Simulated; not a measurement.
# Te2Pd4Se4, a composed functional: a self-consistent calculation at fixed positions

Program: an electronic-structure code (development build), plane waves with its own PAW datasets. The cell is a known structure type with other elements put in, at an estimated volume. It was generated, and needn't be a real material.

## Input

Lengths are in Å, energies in eV and positions fractional. Keys for the starting density, mixing and convergence are left out.

```yaml
crystal:
  lattice:
    - [0.0, 7.178768, 0.0]
    - [7.178768, 0.0, 0.0]
    - [3.589384, 3.589384, -5.299297]
  atoms:
    - { symbol: Te, position: [0.021, 0.021, 0.958] }
    - { symbol: Te, position: [0.771, 0.271, 0.458] }
    - { symbol: Pd, position: [0.61, 0.41, 0.18] }
    - { symbol: Pd, position: [0.16, 0.46, 0.68] }
    - { symbol: Pd, position: [0.21, 0.41, 0.18] }
    - { symbol: Pd, position: [0.16, 0.86, 0.68] }
    - { symbol: Se, position: [0.95, 0.67, 0.66] }
    - { symbol: Se, position: [0.42, 0.64, 0.16] }
    - { symbol: Se, position: [0.39, 0.67, 0.66] }
    - { symbol: Se, position: [0.42, 0.2, 0.16] }
kpoints:
  mp_grid: { grid: [2, 2, 2], shift: [0, 0, 0] }
magnetization:
  spin_polarized: false
scf:
  occupations: { method: fermi_dirac }
hamiltonian:
  pseudopotentials: { kind: paw }
  xc: { exchange: pbe, correlation: pbe, exx: { coeff: 0.365 } }
basis:
  ecutwfc: 420
```

## Result

The hybrid ran on the mesh above. Its free energy and density were then corrected to a 3×3×4 mesh, by adding the change that a PBE run showed between the two meshes.

- Free energy: -63750.6564 eV per cell, -6375.0656 eV per atom (its zero depends on the PAW datasets)
- Valence electrons: 168
- k-points at the start of the run: 4
- Spin: not polarised

Electrons near each atom are the smooth valence density's integral over a sphere (radii in Å: Te 1.40, Pd 1.40, Se 1.40). The spheres may overlap, only waves up to 11 Å⁻¹ are summed, and the values aren't ionic charges.

| Atom | Electrons |
|---|---|
| Te 1 | 14.03 |
| Te 2 | 14.03 |
| Pd 3 | 17.85 |
| Pd 4 | 17.85 |
| Pd 5 | 17.85 |
| Pd 6 | 17.85 |
| Se 7 | 15.54 |
| Se 8 | 15.54 |
| Se 9 | 15.54 |
| Se 10 | 15.54 |

Long-wave Fourier components of the smooth valence density, as its integral over the cell times exp(-iG·r), in electrons:

| h k l | d, Å | Re | Im |
|---|---|---|---|
| 0 1 0 | 5.944 | -38.8 | -1.74 |
| 1 0 0 | 5.944 | 1.74 | -38.8 |
| 0 1 1 | 5.944 | -38.8 | 1.74 |
| 1 0 1 | 5.944 | 1.74 | 38.8 |
| 1 1 0 | 3.666 | 32.8 | 16.9 |
| 1 -1 1 | 3.666 | 32.8 | -16.9 |
| 1 -1 -1 | 3.666 | 32.8 | 16.9 |
| 1 1 2 | 3.666 | 32.8 | -16.9 |
| 0 2 1 | 3.589 | 28.2 | 0.00 |
| 2 0 1 | 3.589 | 28.2 | 0.00 |
| 0 1 -1 | 3.170 | 45.2 | -23.4 |
| 1 0 -1 | 3.170 | -23.4 | -45.2 |
| 0 1 2 | 3.170 | 45.2 | 23.4 |
| 1 0 2 | 3.170 | -23.4 | 45.2 |

This state isn't known to be the ground state.
